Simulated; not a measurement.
# BeCo, PBE0: a self-consistent calculation at fixed positions

Program: an electronic-structure code (development build), plane waves with its own PAW datasets. The cell is strained, with displaced atoms. It was generated, and needn't be a real material.

## Input

Lengths are in Å, energies in eV and positions fractional. Keys for the starting density, mixing and convergence are left out.

```yaml
crystal:
  lattice:
    - [2.534705, 0.001992, 0.003668]
    - [0.001992, 2.548088, -0.003409]
    - [0.003668, -0.003409, 2.561785]
  atoms:
    - { symbol: Be, position: [0.993024, 0.977991, 0.016078], spin: 0.0 }
    - { symbol: Co, position: [0.432085, 0.463147, 0.586143], spin: 3.0 }
kpoints:
  mp_grid: { grid: [7, 7, 7], shift: [0, 0, 0] }
magnetization:
  spin_polarized: true
scf:
  occupations: { method: cold, width: 0.023 }
hamiltonian:
  pseudopotentials: { kind: paw }
  xc: pbe0
basis:
  ecutwfc: 420
```

## Result

- Free energy: -5217.1313 eV per cell, -2608.5656 eV per atom (its zero depends on the PAW datasets)
- Energy extrapolated to zero smearing: -5217.1313 eV per cell
- Valence electrons: 19
- k-points at the start of the run: 172
- Spin: collinear
- Total spin moment of the cell: about 0.9 μB

Electrons near each atom are the smooth valence density's integral over a sphere (radii in Å: Be 1.31, Co 1.39). The spheres may overlap, only waves up to 11 Å⁻¹ are summed, and the values aren't ionic charges. The spin moments are the program's own, from other spheres that don't overlap.

| Atom | Electrons | Spin moment, μB |
|---|---|---|
| Be 1 | 3.00 | -0.07 |
| Co 2 | 17.42 | 1.02 |

Long-wave Fourier components of the smooth valence density, as its integral over the cell times exp(-iG·r), in electrons:

| h k l | d, Å | Re | Im |
|---|---|---|---|
| 0 0 1 | 2.562 | -9.51 | 5.97 |
| 0 1 0 | 2.548 | -10.7 | -2.58 |
| 1 0 0 | 2.535 | -10.1 | -4.78 |
| 0 1 -1 | 1.809 | 6.19 | 6.03 |
| 1 0 1 | 1.804 | 8.65 | -0.99 |
| 0 1 1 | 1.804 | 8.23 | -2.63 |
| 1 0 -1 | 1.799 | 4.91 | 7.12 |
| 1 1 0 | 1.798 | 6.80 | 5.26 |
| 1 -1 0 | 1.796 | 8.44 | 1.67 |
| 1 -1 1 | 1.473 | -6.58 | 2.36 |
| 1 1 1 | 1.472 | -6.94 | -0.81 |
| 1 1 -1 | 1.472 | -2.59 | -6.46 |
| 1 -1 -1 | 1.468 | -5.19 | -4.63 |
| 0 0 2 | 1.281 | 2.65 | -5.07 |

This state isn't known to be the ground state.
